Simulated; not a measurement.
# Pb4O4H4I4, r2SCAN: a self-consistent calculation at fixed positions

Program: an electronic-structure code (development build), plane waves with its own PAW datasets. The cell is a known structure type with other elements put in, at an estimated volume, with no exact symmetry. It was generated, and needn't be a real material.

## Input

Lengths are in Å, energies in eV and positions fractional. Keys for the starting density, mixing and convergence are left out.

```yaml
crystal:
  lattice:
    - [7.90605925, -0.02420644, 0.00842357]
    - [-0.01302703, 4.08486464, 0.11259351]
    - [0.01127405, 0.28002984, 10.41543434]
  atoms:
    - { symbol: Pb, position: [0.822562, 0.249701, 0.580258] }
    - { symbol: Pb, position: [0.681127, 0.759394, 0.078825] }
    - { symbol: Pb, position: [0.318987, 0.24233, 0.916384] }
    - { symbol: Pb, position: [0.182393, 0.754799, 0.418577] }
    - { symbol: O, position: [0.882669, 0.753474, 0.475237] }
    - { symbol: O, position: [0.619295, 0.250068, 0.97548] }
    - { symbol: O, position: [0.380575, 0.751693, 0.025468] }
    - { symbol: O, position: [0.120395, 0.24058, 0.5271] }
    - { symbol: H, position: [0.763705, 0.752987, 0.410567] }
    - { symbol: H, position: [0.742734, 0.250599, 0.911209] }
    - { symbol: H, position: [0.256849, 0.75742, 0.091651] }
    - { symbol: H, position: [0.237406, 0.245024, 0.587118] }
    - { symbol: I, position: [0.548216, 0.25272, 0.320896] }
    - { symbol: I, position: [0.947949, 0.745622, 0.821035] }
    - { symbol: I, position: [0.045491, 0.247372, 0.180026] }
    - { symbol: I, position: [0.452446, 0.75086, 0.67855] }
kpoints:
  mp_grid: { grid: [3, 5, 2], shift: [0.0, 0.0, 0.0] }
magnetization:
  spin_polarized: false
scf:
  occupations: { method: cold, width: 0.014 }
  lower_state_search: "off"
hamiltonian:
  pseudopotentials: { kind: paw }
  xc: r2scan
basis:
  ecutwfc: 500
```

## Result

- Free energy: -80137.0064 eV per cell, -5008.5629 eV per atom (its zero depends on the PAW datasets)
- Energy extrapolated to zero smearing: -80137.0064 eV per cell
- Valence electrons: 152
- k-points at the start of the run: 16
- Spin: not polarised

Electrons near each atom are the smooth valence density's integral over a sphere (radii in Å: Pb 1.40, O 0.95, H 0.66, I 1.40). The spheres may overlap, only waves up to 11 Å⁻¹ are summed, and the values aren't ionic charges.

| Atom | Electrons |
|---|---|
| Pb 1 | 11.85 |
| Pb 2 | 11.86 |
| Pb 3 | 11.84 |
| Pb 4 | 11.84 |
| O 5 | 5.71 |
| O 6 | 5.69 |
| O 7 | 5.68 |
| O 8 | 5.73 |
| H 9 | 0.68 |
| H 10 | 0.65 |
| H 11 | 0.63 |
| H 12 | 0.74 |
| I 13 | 15.12 |
| I 14 | 15.12 |
| I 15 | 15.12 |
| I 16 | 15.12 |

Long-wave Fourier components of the smooth valence density, as the integral over the cell of the density times exp(-iG·r), in electrons:

| h k l | d, Å | Re | Im |
|---|---|---|---|
| 0 0 1 | 10.404 | -0.15 | 0.21 |
| 1 0 0 | 7.906 | 0.18 | 0.43 |
| 1 0 1 | 6.302 | -9.39 | 0.47 |
| 1 0 -1 | 6.287 | -9.28 | 0.74 |
| 0 0 2 | 5.202 | 9.57 | 0.25 |
| 1 0 2 | 4.350 | 11.7 | -0.19 |
| 1 0 -2 | 4.341 | -11.6 | 0.48 |
| 0 1 0 | 4.080 | 1.55 | 0.00 |
| 2 0 0 | 3.953 | 15.5 | 1.12 |
| 0 1 1 | 3.871 | -21.3 | -0.20 |
| 0 1 -1 | 3.730 | 21.3 | 0.55 |
| 2 0 1 | 3.698 | -34.8 | -0.46 |
| 2 0 -1 | 3.692 | 34.0 | 0.39 |
| 1 -1 0 | 3.635 | 0.15 | -0.25 |

This state isn't known to be the ground state.
